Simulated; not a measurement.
# AlPr, r2SCAN: a self-consistent calculation at fixed positions

Program: an electronic-structure code (development build), plane waves with its own PAW datasets. The cell is a known structure type with other elements put in, then strained and with its atoms displaced. It was generated, and needn't be a real material.

## Input

Lengths are in Å, energies in eV and positions fractional. Keys for the starting density, mixing and convergence are left out.

```yaml
crystal:
  lattice:
    - [3.431473, -0.016156, -0.035288]
    - [-0.016156, 3.469129, -0.021524]
    - [-0.035288, -0.021524, 3.434088]
  atoms:
    - { symbol: Al, position: [0.531978, 0.480191, 0.529867] }
    - { symbol: Pr, position: [0.990927, 0.046188, 0.030716], spin: 2.0 }
kpoints:
  mp_grid: { grid: [5, 5, 5], shift: [0.0, 0.0, 0.5] }
magnetization:
  spin_polarized: true
scf:
  occupations: { method: gaussian, width: 0.044 }
hamiltonian:
  pseudopotentials: { kind: paw }
  xc: r2scan
basis:
  ecutwfc: 500
```

## Result

- Free energy: -7489.1346 eV per cell, -3744.5673 eV per atom (its zero depends on the PAW datasets)
- Energy extrapolated to zero smearing: -7489.1342 eV per cell
- Valence electrons: 16
- k-points at the start of the run: 63
- Spin: collinear
- Total spin moment of the cell: about 2.0 μB

Electrons near each atom are the smooth valence density's integral over a sphere (radii in Å: Al 1.40, Pr 1.40). The spheres may overlap, only waves up to 11 Å⁻¹ are summed, and the values aren't ionic charges. The spin moments are the program's own, from other spheres that don't overlap.

| Atom | Electrons | Spin moment, μB |
|---|---|---|
| Al 1 | 2.30 | 0.00 |
| Pr 2 | 10.71 | 1.90 |

Long-wave Fourier components of the smooth valence density, as its integral over the cell times exp(-iG·r), in electrons:

| h k l | d, Å | Re | Im |
|---|---|---|---|
| 0 1 0 | 3.469 | 5.58 | -2.11 |
| 0 0 1 | 3.433 | 5.69 | -1.12 |
| 1 0 0 | 3.431 | 5.81 | 0.59 |
| 0 1 -1 | 2.456 | 4.02 | -0.34 |
| 1 0 -1 | 2.452 | 3.89 | 0.96 |
| 1 -1 0 | 2.451 | 3.77 | 1.29 |
| 1 1 0 | 2.428 | 3.82 | -0.89 |
| 0 1 1 | 2.425 | 3.48 | -1.78 |
| 1 0 1 | 2.402 | 3.79 | -0.53 |
| 1 1 -1 | 2.005 | 2.68 | -0.08 |
| 1 -1 -1 | 2.000 | 2.33 | 1.25 |
| 1 -1 1 | 1.989 | 2.65 | 0.28 |
| 1 1 1 | 1.961 | 2.31 | -1.01 |
| 0 2 0 | 1.734 | 1.03 | -0.82 |

This state isn't known to be the ground state. An open f shell has many self-consistent states, and a run often ends in a higher one.
